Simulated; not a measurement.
# Ca2Rh2O6, BLYP: a self-consistent calculation at fixed positions

Program: an electronic-structure code (development build), plane waves with its own PAW datasets. The cell is a known structure type with other elements put in, at an estimated volume. It was generated, and needn't be a real material.

## Input

Lengths are in Å, energies in eV and positions fractional. Keys for the starting density, mixing and convergence are left out.

```yaml
crystal:
  lattice:
    - [3.08454007, 0.0, 0.0]
    - [1.54227003, -4.85910623, 0.0]
    - [0.0, 0.0, -7.17885838]
  atoms:
    - { symbol: Ca, position: [0.25019, 0.49962, 0.75] }
    - { symbol: Ca, position: [0.74981, 0.50038, 0.25] }
    - { symbol: Rh, position: [0.0, 0.0, 0.0] }
    - { symbol: Rh, position: [0.0, 0.0, 0.5] }
    - { symbol: O, position: [0.92541, 0.14918, 0.75] }
    - { symbol: O, position: [0.07459, 0.85082, 0.25] }
    - { symbol: O, position: [0.62692, 0.74616, 0.94936] }
    - { symbol: O, position: [0.37308, 0.25384, 0.44936] }
    - { symbol: O, position: [0.37308, 0.25384, 0.05064] }
    - { symbol: O, position: [0.62692, 0.74616, 0.55064] }
kpoints:
  mp_grid: { grid: [6, 4, 3], shift: [0.0, 0.5, 0.0] }
magnetization:
  spin_polarized: false
scf:
  occupations: { method: fermi_dirac }
  lower_state_search: "off"
hamiltonian:
  pseudopotentials: { kind: paw }
  xc: blyp
basis:
  ecutwfc: 420
```

## Result

- Free energy: -19898.3594 eV per cell, -1989.8359 eV per atom (its zero depends on the PAW datasets)
- Energy extrapolated to zero smearing: -19898.2413 eV per cell
- Valence electrons: 90
- k-points at the start of the run: 24
- Spin: not polarised

Electrons near each atom are the smooth valence density's integral over a sphere (radii in Å: Ca 1.40, Rh 1.40, O 0.95). The spheres may overlap, only waves up to 11 Å⁻¹ are summed, and the values aren't ionic charges.

| Atom | Electrons |
|---|---|
| Ca 1 | 8.71 |
| Ca 2 | 8.71 |
| Rh 3 | 16.96 |
| Rh 4 | 16.96 |
| O 5 | 5.77 |
| O 6 | 5.77 |
| O 7 | 5.71 |
| O 8 | 5.71 |
| O 9 | 5.71 |
| O 10 | 5.71 |

Long-wave Fourier components of the smooth valence density, as its integral over the cell times exp(-iG·r), in electrons:

| h k l | d, Å | Re | Im |
|---|---|---|---|
| 0 1 0 | 4.859 | 18.2 | 0.00 |
| 0 1 1 | 4.024 | 1.86 | 0.00 |
| 0 1 -1 | 4.024 | -1.86 | 0.00 |
| 0 0 2 | 3.589 | 16.9 | 0.00 |
| 1 0 0 | 2.940 | 16.2 | 0.00 |
| 1 1 0 | 2.940 | 16.2 | 0.00 |
| 0 1 2 | 2.887 | 25.7 | 0.00 |
| 0 1 -2 | 2.887 | 25.7 | 0.00 |
| 1 0 1 | 2.721 | 2.82 | 0.00 |
| 1 0 -1 | 2.721 | -2.82 | 0.00 |
| 1 1 1 | 2.721 | -2.82 | 0.00 |
| 1 1 -1 | 2.721 | 2.82 | 0.00 |
| 0 2 0 | 2.430 | 8.84 | 0.00 |
| 0 2 1 | 2.301 | 6.96 | 0.00 |

This state isn't known to be the ground state.
